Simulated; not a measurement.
# B3HfCa4N6, a composed functional: a self-consistent calculation at fixed positions

Program: an electronic-structure code (development build), plane waves with its own PAW datasets. The cell is a known structure type with other elements put in, at an estimated volume, with no exact symmetry. It was generated, and needn't be a real material.

## Input

Lengths are in Å, energies in eV and positions fractional. Keys for the starting density, mixing and convergence are left out.

```yaml
crystal:
  lattice:
    - [-3.5807145, 3.70136901, 3.63256259]
    - [3.60158537, -3.62330577, 3.57537022]
    - [3.55496817, 3.59755944, -3.55449935]
  atoms:
    - { symbol: B, position: [0.003501, 0.523383, 0.529613] }
    - { symbol: B, position: [0.508547, 0.013163, 0.498316] }
    - { symbol: B, position: [0.485921, 0.469138, 0.970432] }
    - { symbol: Hf, position: [0.982212, 0.976771, 0.984982] }
    - { symbol: Ca, position: [0.523962, 0.52724, 0.517966] }
    - { symbol: Ca, position: [0.485023, 0.96199, 0.993268] }
    - { symbol: Ca, position: [0.025504, 0.025799, 0.501782] }
    - { symbol: Ca, position: [0.969159, 0.490592, 0.990108] }
    - { symbol: "N", position: [0.984491, 0.354646, 0.344759] }
    - { symbol: "N", position: [0.283096, 0.969571, 0.284262] }
    - { symbol: "N", position: [0.026593, 0.705443, 0.716004] }
    - { symbol: "N", position: [0.715567, 0.000925, 0.714425] }
    - { symbol: "N", position: [0.314143, 0.322709, 0.023886] }
    - { symbol: "N", position: [0.706714, 0.708248, 0.023353] }
kpoints:
  mp_grid: { grid: [4, 4, 4], shift: [0.5, 0.0, 0.5] }
magnetization:
  spin_polarized: false
scf:
  occupations: { method: gaussian, width: 0.0102 }
  lower_state_search: "off"
hamiltonian:
  pseudopotentials: { kind: paw }
  xc: { exchange: r2scan, correlation: pbe }
basis:
  ecutwfc: 500
```

## Result

- Free energy: -25811.2838 eV per cell, -1843.6631 eV per atom (its zero depends on the PAW datasets)
- Energy extrapolated to zero smearing: -25811.2838 eV per cell
- Valence electrons: 105
- k-points at the start of the run: 32
- Spin: not polarised

Electrons near each atom are the smooth valence density's integral over a sphere (radii in Å: B 1.15, Hf 1.40, Ca 1.40, N 1.02). The spheres may overlap, only waves up to 11 Å⁻¹ are summed, and the values aren't ionic charges.

| Atom | Electrons |
|---|---|
| B 1 | 5.36 |
| B 2 | 3.33 |
| B 3 | 3.86 |
| Hf 4 | 24.46 |
| Ca 5 | 8.53 |
| Ca 6 | 8.55 |
| Ca 7 | 8.54 |
| Ca 8 | 8.57 |
| N 9 | 5.30 |
| N 10 | 5.06 |
| N 11 | 5.42 |
| N 12 | 5.03 |
| N 13 | 5.12 |
| N 14 | 5.11 |

Long-wave Fourier components of the smooth valence density, as its integral over the cell times exp(-iG·r), in electrons:

| h k l | d, Å | Re | Im |
|---|---|---|---|
| 1 0 0 | 5.184 | 23.8 | 2.93 |
| 1 -1 0 | 5.128 | 21.4 | -1.44 |
| 0 1 0 | 5.093 | 21.3 | 6.12 |
| 0 0 1 | 5.091 | 23.4 | 4.09 |
| 0 1 -1 | 5.073 | 22.8 | 3.36 |
| 1 0 -1 | 5.063 | 21.5 | 0.72 |
| 1 -1 1 | 3.649 | 7.60 | 0.77 |
| 1 1 -1 | 3.603 | 8.66 | 3.90 |
| 1 -1 -1 | 3.578 | 9.74 | -3.50 |
| 2 -1 0 | 2.989 | 3.14 | -0.97 |
| 1 0 1 | 2.980 | 4.89 | 4.32 |
| 1 1 0 | 2.968 | 6.93 | -0.09 |
| 2 0 -1 | 2.963 | 4.57 | 6.86 |
| 1 -2 1 | 2.952 | 3.60 | 1.44 |

This state isn't known to be the ground state.
